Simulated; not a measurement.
# Ge2Zn2P4, PBEsol: a self-consistent calculation at fixed positions

Program: an electronic-structure code (development build), plane waves with its own PAW datasets. The cell is strained, with displaced atoms. It was generated, and needn't be a real material.

## Input

Lengths are in Å, energies in eV and positions fractional. Keys for the starting density, mixing and convergence are left out.

```yaml
crystal:
  lattice:
    - [-0.007584, 5.568225, -0.000152]
    - [5.569567, -0.007584, -0.007845]
    - [2.788721, 2.78047, -5.483538]
  atoms:
    - { symbol: Ge, position: [0.495565, 0.49117, 0.011275] }
    - { symbol: Ge, position: [0.2693, 0.772451, 0.505045] }
    - { symbol: Zn, position: [0.995609, 0.003532, 0.993888] }
    - { symbol: Zn, position: [0.752573, 0.247005, 0.499072] }
    - { symbol: P, position: [0.379202, 0.388192, 0.734512] }
    - { symbol: P, position: [0.617333, 0.143588, 0.246128] }
    - { symbol: P, position: [0.873017, 0.887893, 0.76173] }
    - { symbol: P, position: [0.127378, 0.626407, 0.248874] }
kpoints:
  mp_grid: { grid: [4, 4, 4], shift: [0.5, 0.0, 0.5] }
magnetization:
  spin_polarized: false
scf:
  occupations: { method: gaussian, width: 0.0581 }
  lower_state_search: "off"
hamiltonian:
  pseudopotentials: { kind: paw }
  xc: pbesol
basis:
  ecutwfc: 420
```

## Result

- Free energy: -18030.0513 eV per cell, -2253.7564 eV per atom (its zero depends on the PAW datasets)
- Energy extrapolated to zero smearing: -18030.0513 eV per cell
- Valence electrons: 72
- k-points at the start of the run: 32
- Spin: not polarised

Electrons near each atom are the smooth valence density's integral over a sphere (radii in Å: Ge 1.40, Zn 1.40, P 1.39). The spheres may overlap, only waves up to 11 Å⁻¹ are summed, and the values aren't ionic charges.

| Atom | Electrons |
|---|---|
| Ge 1 | 13.06 |
| Ge 2 | 13.03 |
| Zn 3 | 11.46 |
| Zn 4 | 11.45 |
| P 5 | 4.52 |
| P 6 | 4.67 |
| P 7 | 4.55 |
| P 8 | 4.46 |

Long-wave Fourier components of the smooth valence density, as its integral over the cell times exp(-iG·r), in electrons:

| h k l | d, Å | Re | Im |
|---|---|---|---|
| 0 0 1 | 5.479 | 0.00 | -0.16 |
| 0 1 1 | 4.971 | -3.58 | -0.39 |
| 1 0 1 | 4.964 | 0.26 | 3.09 |
| 1 0 0 | 4.964 | -3.03 | -1.55 |
| 0 1 0 | 4.960 | 0.04 | 0.30 |
| 1 -1 0 | 3.943 | 0.00 | 0.27 |
| 1 1 1 | 3.932 | 0.49 | 3.90 |
| 1 -1 -1 | 3.204 | 37.9 | -7.39 |
| 1 1 2 | 3.198 | 36.5 | -11.0 |
| 1 -1 1 | 3.198 | 36.5 | 7.51 |
| 1 1 0 | 3.192 | 37.5 | 6.37 |
| 0 1 2 | 3.059 | 0.78 | 2.85 |
| 1 0 2 | 3.054 | -3.14 | 1.49 |
| 1 0 -1 | 3.054 | -0.10 | 0.23 |

This state isn't known to be the ground state.
